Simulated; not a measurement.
# Se4Pd2Tl2, PBE: a self-consistent calculation at fixed positions

Program: an electronic-structure code (development build), plane waves with its own PAW datasets. The cell is a known structure type with other elements put in, at an estimated volume. It was generated, and needn't be a real material.

## Input

Lengths are in Å, energies in eV and positions fractional. Keys for the starting density, mixing and convergence are left out.

```yaml
crystal:
  lattice:
    - [4.040496, 0.0, 0.0]
    - [0.0, 4.349817, 0.0]
    - [0.0, 0.0, 11.599511]
  atoms:
    - { symbol: Se, position: [0.0, 0.5, 0.272] }
    - { symbol: Se, position: [0.5, 0.5, 0.772] }
    - { symbol: Se, position: [0.0, 0.5, 0.728] }
    - { symbol: Se, position: [0.5, 0.5, 0.228] }
    - { symbol: Pd, position: [0.0, 0.0, 0.0] }
    - { symbol: Pd, position: [0.5, 0.0, 0.5] }
    - { symbol: Tl, position: [0.5, 0.5, 0.0] }
    - { symbol: Tl, position: [0.0, 0.5, 0.5] }
kpoints:
  mp_grid: { grid: [5, 4, 2], shift: [0.5, 0.0, 0.5] }
magnetization:
  spin_polarized: false
scf:
  occupations: { method: fermi_dirac }
  lower_state_search: "off"
hamiltonian:
  pseudopotentials: { kind: paw }
  xc: pbe
basis:
  ecutwfc: 420
```

## Result

- Free energy: -58701.7650 eV per cell, -7337.7206 eV per atom (its zero depends on the PAW datasets)
- Energy extrapolated to zero smearing: -58701.6795 eV per cell
- Valence electrons: 126
- k-points at the start of the run: 9
- Spin: not polarised

Electrons near each atom are the smooth valence density's integral over a sphere (radii in Å: Se 1.40, Pd 1.40, Tl 1.40). The spheres may overlap, only waves up to 11 Å⁻¹ are summed, and the values aren't ionic charges.

| Atom | Electrons |
|---|---|
| Se 1 | 15.73 |
| Se 2 | 15.73 |
| Se 3 | 15.73 |
| Se 4 | 15.73 |
| Pd 5 | 17.02 |
| Pd 6 | 17.02 |
| Tl 7 | 11.36 |
| Tl 8 | 11.36 |

Long-wave Fourier components of the smooth valence density, as its integral over the cell times exp(-iG·r), in electrons:

| h k l | d, Å | Re | Im |
|---|---|---|---|
| 0 0 2 | 5.800 | -1.35 | 0.00 |
| 0 1 0 | 4.350 | -41.7 | 0.00 |
| 1 0 1 | 3.816 | 3.42 | 0.00 |
| 1 0 -1 | 3.816 | 3.42 | 0.00 |
| 0 1 2 | 3.480 | 55.5 | 0.00 |
| 0 1 -2 | 3.480 | 55.5 | 0.00 |
| 0 0 4 | 2.900 | 72.2 | 0.00 |
| 1 1 1 | 2.868 | 41.4 | 0.00 |
| 1 1 -1 | 2.868 | 41.4 | 0.00 |
| 1 -1 1 | 2.868 | 41.4 | 0.00 |
| 1 -1 -1 | 2.868 | 41.4 | 0.00 |
| 1 0 3 | 2.793 | 26.0 | 0.00 |
| 1 0 -3 | 2.793 | 26.0 | 0.00 |
| 0 1 4 | 2.413 | -22.9 | 0.00 |

This state isn't known to be the ground state.
